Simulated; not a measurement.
# BiO6Sr2Zn, B3LYP5: a self-consistent calculation at fixed positions

Program: an electronic-structure code (development build), plane waves with its own PAW datasets. The cell is a known structure type with other elements put in, then strained and with its atoms displaced. It was generated, and needn't be a real material.

## Input

Lengths are in Å, energies in eV and positions fractional. Keys for the starting density, mixing and convergence are left out.

```yaml
crystal:
  lattice:
    - [-0.002344, 5.791785, -0.004441]
    - [5.932374, -0.002344, -0.093481]
    - [3.032089, 2.897907, -4.306568]
  atoms:
    - { symbol: Bi, position: [0.498296, 0.522476, 0.967649] }
    - { symbol: O, position: [0.267306, 0.266748, 0.483273] }
    - { symbol: O, position: [0.745302, 0.744978, 0.513878] }
    - { symbol: O, position: [0.232232, 0.299538, 0.002818] }
    - { symbol: O, position: [0.299674, 0.764329, 0.003311] }
    - { symbol: O, position: [0.786825, 0.724249, 0.986715] }
    - { symbol: O, position: [0.701345, 0.217382, 0.998245] }
    - { symbol: Sr, position: [0.756203, 0.265018, 0.492331] }
    - { symbol: Sr, position: [0.275823, 0.766707, 0.482376] }
    - { symbol: Zn, position: [0.984767, 0.995965, 0.019966] }
kpoints:
  mp_grid: { grid: [2, 2, 3], shift: [0, 0, 0] }
magnetization:
  spin_polarized: false
scf:
  occupations: { method: cold, width: 0.0101 }
hamiltonian:
  pseudopotentials: { kind: paw }
  xc: b3lyp5
basis:
  ecutwfc: 420
```

## Result

The hybrid ran on the mesh above. Its free energy and density were then corrected to a 4×4×4 mesh, by adding the change that a BLYP run showed between the two meshes.

- Free energy: -26241.5592 eV per cell, -2624.1559 eV per atom (its zero depends on the PAW datasets)
- Valence electrons: 83
- k-points at the start of the run: 8
- Spin: not polarised

Electrons near each atom are the smooth valence density's integral over a sphere (radii in Å: Bi 1.40, O 0.95, Sr 1.40, Zn 1.40). The spheres may overlap, only waves up to 11 Å⁻¹ are summed, and the values aren't ionic charges.

| Atom | Electrons |
|---|---|
| Bi 1 | 13.73 |
| O 2 | 5.57 |
| O 3 | 5.76 |
| O 4 | 5.77 |
| O 5 | 5.77 |
| O 6 | 5.62 |
| O 7 | 5.64 |
| Sr 8 | 7.93 |
| Sr 9 | 7.94 |
| Zn 10 | 11.15 |

Long-wave Fourier components of the smooth valence density, as its integral over the cell times exp(-iG·r), in electrons:

| h k l | d, Å | Re | Im |
|---|---|---|---|
| 0 1 1 | 4.939 | -2.34 | -1.48 |
| 0 1 0 | 4.795 | -2.49 | 2.07 |
| 1 0 1 | 4.792 | -2.78 | -2.61 |
| 1 0 0 | 4.785 | -4.08 | 0.85 |
| 0 0 1 | 4.256 | 17.7 | 0.05 |
| 1 -1 0 | 4.145 | 16.9 | 2.97 |
| 1 1 1 | 4.142 | 16.7 | 3.03 |
| 1 1 2 | 3.003 | 15.0 | 2.16 |
| 1 -1 -1 | 3.001 | 15.1 | 0.97 |
| 0 2 1 | 2.965 | 17.6 | -2.93 |
| 1 -1 1 | 2.939 | 14.9 | 3.84 |
| 1 1 0 | 2.934 | 14.7 | 0.55 |
| 2 0 1 | 2.896 | 17.5 | 1.32 |
| 0 1 2 | 2.591 | 0.48 | -3.36 |

This state isn't known to be the ground state.
